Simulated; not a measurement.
# Co2Ni3S2, r2SCAN: a self-consistent calculation at fixed positions

Program: an electronic-structure code (development build), plane waves with its own PAW datasets. The cell is a known structure type with other elements put in, then strained and with its atoms displaced. It was generated, and needn't be a real material.

## Input

Lengths are in Å, energies in eV and positions fractional. Keys for the starting density, mixing and convergence are left out.

```yaml
crystal:
  lattice:
    - [2.502053, -1.489149, -4.11862]
    - [-0.017312, 2.862898, -4.088418]
    - [2.573103, 1.510179, 4.154693]
  atoms:
    - { symbol: Co, position: [0.999262, 0.960849, 0.984926] }
    - { symbol: Co, position: [0.476704, 0.46361, 0.471967] }
    - { symbol: Ni, position: [0.498214, 0.943708, 0.428811] }
    - { symbol: Ni, position: [0.036002, 0.462099, 0.556718] }
    - { symbol: Ni, position: [0.941145, 0.026371, 0.49898] }
    - { symbol: S, position: [0.332487, 0.296888, 0.916379] }
    - { symbol: S, position: [0.756575, 0.661756, 0.182329] }
kpoints:
  mp_grid: { grid: [5, 5, 4], shift: [0.5, 0.5, 0.5] }
magnetization:
  spin_polarized: false
scf:
  occupations: { method: fermi_dirac, width: 0.1451 }
  lower_state_search: "off"
hamiltonian:
  pseudopotentials: { kind: paw }
  xc: r2scan
basis:
  ecutwfc: 500
```

## Result

- Free energy: -29606.8207 eV per cell, -4229.5458 eV per atom (its zero depends on the PAW datasets)
- Energy extrapolated to zero smearing: -29606.4817 eV per cell
- Valence electrons: 100
- k-points at the start of the run: 50
- Spin: not polarised

Electrons near each atom are the smooth valence density's integral over a sphere (radii in Å: Co 1.39, Ni 1.38, S 1.32). The spheres may overlap, only waves up to 11 Å⁻¹ are summed, and the values aren't ionic charges.

| Atom | Electrons |
|---|---|
| Co 1 | 16.37 |
| Co 2 | 16.57 |
| Ni 3 | 18.53 |
| Ni 4 | 18.59 |
| Ni 5 | 18.30 |
| S 6 | 5.64 |
| S 7 | 6.26 |

Long-wave Fourier components of the smooth valence density, as its integral over the cell times exp(-iG·r), in electrons:

| h k l | d, Å | Re | Im |
|---|---|---|---|
| 0 0 1 | 4.178 | -38.7 | -4.17 |
| 1 1 -1 | 4.120 | 14.1 | 0.53 |
| 1 0 0 | 4.120 | 12.3 | 0.43 |
| 0 1 0 | 4.085 | 11.5 | -0.99 |
| 1 0 -1 | 3.601 | 6.41 | -15.3 |
| 0 1 -1 | 3.570 | 4.52 | 12.3 |
| 1 1 0 | 3.546 | 6.70 | 6.72 |
| 1 1 -2 | 2.557 | 17.4 | 2.55 |
| 1 0 1 | 2.537 | 13.1 | 11.4 |
| 0 1 1 | 2.532 | 14.2 | -0.38 |
| 2 1 -1 | 2.522 | 15.0 | 1.24 |
| 1 -1 0 | 2.514 | 13.5 | 11.0 |
| 1 2 -1 | 2.495 | 13.3 | 5.93 |
| 1 0 -2 | 2.183 | 11.4 | 17.5 |

This state isn't known to be the ground state.
